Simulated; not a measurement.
# Cs4Se4Mn2, r2SCAN +U: a self-consistent calculation at fixed positions

Program: an electronic-structure code (development build), plane waves with its own PAW datasets. The cell is a known structure type with other elements put in, then strained and with its atoms displaced. It was generated, and needn't be a real material.

## Input

Lengths are in Å, energies in eV and positions fractional. Keys for the starting density, mixing and convergence are left out.

```yaml
crystal:
  lattice:
    - [-0.16352, 0.119894, 6.650489]
    - [7.472396, -0.181644, -0.181954]
    - [3.650749, 6.499018, -3.293414]
  atoms:
    - { symbol: Cs, position: [0.140576, 0.188527, 0.292135] }
    - { symbol: Cs, position: [0.822308, 0.834113, 0.689787] }
    - { symbol: Cs, position: [0.340864, 0.477808, 0.708648] }
    - { symbol: Cs, position: [0.653481, 0.482941, 0.30491] }
    - { symbol: Se, position: [0.914909, 0.304504, 0.783536] }
    - { symbol: Se, position: [0.110852, 0.743127, 0.201748] }
    - { symbol: Se, position: [0.649469, 0.122696, 0.190926] }
    - { symbol: Se, position: [0.340525, 0.903197, 0.769514] }
    - { symbol: Mn, position: [0.230566, 0.022243, 0.965413], spin: 4.5 }
    - { symbol: Mn, position: [0.720768, 0.98503, 0.045533], spin: 4.5 }
kpoints:
  mp_grid: { grid: [3, 3, 3], shift: [0.0, 0.0, 0.0] }
magnetization:
  spin_polarized: true
scf:
  occupations: { method: fermi_dirac }
hamiltonian:
  pseudopotentials: { kind: paw }
  xc: r2scan
  hubbard:
    projectors: atomic
    sites: [{ species: Mn, l: d, u_eff: 2.48 }]
    double_counting: amf
basis:
  ecutwfc: 500
```

## Result

- Free energy: -52474.4121 eV per cell, -5247.4412 eV per atom (its zero depends on the PAW datasets)
- Energy extrapolated to zero smearing: -52474.4121 eV per cell
- Valence electrons: 130
- k-points at the start of the run: 14
- Spin: collinear
- Total spin moment of the cell: about 0.0 μB

Electrons near each atom are the smooth valence density's integral over a sphere (radii in Å: Cs 1.40, Se 1.40, Mn 1.40). The spheres may overlap, only waves up to 11 Å⁻¹ are summed, and the values aren't ionic charges. The spin moments are the program's own, from other spheres that don't overlap.

| Atom | Electrons | Spin moment, μB |
|---|---|---|
| Cs 1 | 6.74 | 0.01 |
| Cs 2 | 6.72 | 0.00 |
| Cs 3 | 6.72 | 0.00 |
| Cs 4 | 6.73 | 0.01 |
| Se 5 | 15.12 | 0.00 |
| Se 6 | 15.11 | -0.01 |
| Se 7 | 15.47 | 0.02 |
| Se 8 | 15.13 | -0.01 |
| Mn 9 | 14.07 | -4.15 |
| Mn 10 | 14.32 | 3.73 |

Long-wave Fourier components of the smooth valence density, as the integral over the cell of the density times exp(-iG·r), in electrons:

| h k l | d, Å | Re | Im |
|---|---|---|---|
| 0 1 0 | 6.641 | 36.6 | -3.76 |
| 0 0 1 | 6.641 | 32.7 | 0.36 |
| 0 1 1 | 6.374 | 31.4 | -4.30 |
| 1 0 0 | 6.024 | 6.28 | -1.93 |
| 1 0 -1 | 5.859 | -12.3 | -1.67 |
| 1 -1 -1 | 5.082 | -2.39 | -1.48 |
| 1 1 0 | 4.847 | 10.0 | -2.62 |
| 1 -1 0 | 4.156 | -26.8 | -2.48 |
| 1 1 -1 | 3.926 | -37.2 | 9.06 |
| 1 -1 -2 | 3.925 | 18.3 | -5.70 |
| 1 1 1 | 3.904 | 37.6 | -3.96 |
| 0 1 -1 | 3.890 | 25.8 | 0.64 |
| 1 0 1 | 3.744 | 12.6 | 1.81 |
| 0 2 1 | 3.729 | -21.6 | 2.55 |

This state isn't known to be the ground state.
